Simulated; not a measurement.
# Cd2H4O4, PBE: a self-consistent calculation at fixed positions

Program: an electronic-structure code (development build), plane waves with its own PAW datasets. The cell comes from a database entry, at a slightly scaled volume.

## Input

Lengths are in Å, energies in eV and positions fractional. Keys for the starting density, mixing and convergence are left out.

```yaml
crystal:
  lattice:
    - [-0.090242, 0.0, 3.400597]
    - [5.660333, 0.0, 0.0]
    - [2.785046, 5.10819, 1.700298]
  atoms:
    - { symbol: Cd, position: [0.84746, 0.84746, 0.30508] }
    - { symbol: Cd, position: [0.15254, 0.15254, 0.69492] }
    - { symbol: H, position: [0.162532, 0.675914, 0.67609] }
    - { symbol: H, position: [0.838622, 0.352004, 0.32391] }
    - { symbol: H, position: [0.832, 0.5, 0.0] }
    - { symbol: O, position: [0.489, 0.115, 0.0] }
    - { symbol: O, position: [0.2154, 0.5994, 0.5592] }
    - { symbol: O, position: [0.7746, 0.1586, 0.4408] }
    - { symbol: H, position: [0.25, 0.666, 0.0] }
    - { symbol: O, position: [0.942, 0.687, 0.0] }
kpoints:
  mp_grid: { grid: [6, 4, 4], shift: [0.5, 0.5, 0.0] }
magnetization:
  spin_polarized: false
scf:
  occupations: { method: fermi_dirac }
  lower_state_search: "off"
hamiltonian:
  pseudopotentials: { kind: paw }
  xc: pbe
basis:
  ecutwfc: 420
```

## Result

- Free energy: -18839.9880 eV per cell, -1883.9988 eV per atom (its zero depends on the PAW datasets)
- Energy extrapolated to zero smearing: -18839.9865 eV per cell
- Valence electrons: 68
- k-points at the start of the run: 48
- Spin: not polarised

Electrons near each atom are the smooth valence density's integral over a sphere (radii in Å: Cd 1.40, H 0.66, O 0.95). The spheres may overlap, only waves up to 11 Å⁻¹ are summed, and the values aren't ionic charges.

| Atom | Electrons |
|---|---|
| Cd 1 | 18.75 |
| Cd 2 | 18.75 |
| H 3 | 1.07 |
| H 4 | 1.07 |
| H 5 | 0.73 |
| O 6 | 5.50 |
| O 7 | 5.84 |
| O 8 | 5.84 |
| H 9 | 0.84 |
| O 10 | 5.83 |

Long-wave Fourier components of the smooth valence density, as its integral over the cell times exp(-iG·r), in electrons:

| h k l | d, Å | Re | Im |
|---|---|---|---|
| 0 0 1 | 5.108 | -10.0 | 0.00 |
| 0 1 0 | 4.950 | 18.3 | 0.47 |
| 0 1 1 | 4.950 | 18.3 | 0.47 |
| 1 0 0 | 3.227 | 18.4 | 1.31 |
| 1 0 1 | 3.227 | 18.4 | 1.31 |
| 1 -1 0 | 2.950 | 15.0 | -1.99 |
| 0 1 2 | 2.918 | -20.2 | 4.71 |
| 0 1 -1 | 2.918 | -20.2 | 4.71 |
| 1 1 1 | 2.881 | 12.6 | -0.40 |
| 0 2 1 | 2.829 | 25.1 | 0.97 |
| 1 -1 1 | 2.554 | -5.66 | -11.8 |
| 1 -1 -1 | 2.554 | -5.66 | -11.8 |
| 0 0 2 | 2.554 | -4.38 | 0.00 |
| 1 1 0 | 2.510 | -8.14 | 10.3 |

This state isn't known to be the ground state.
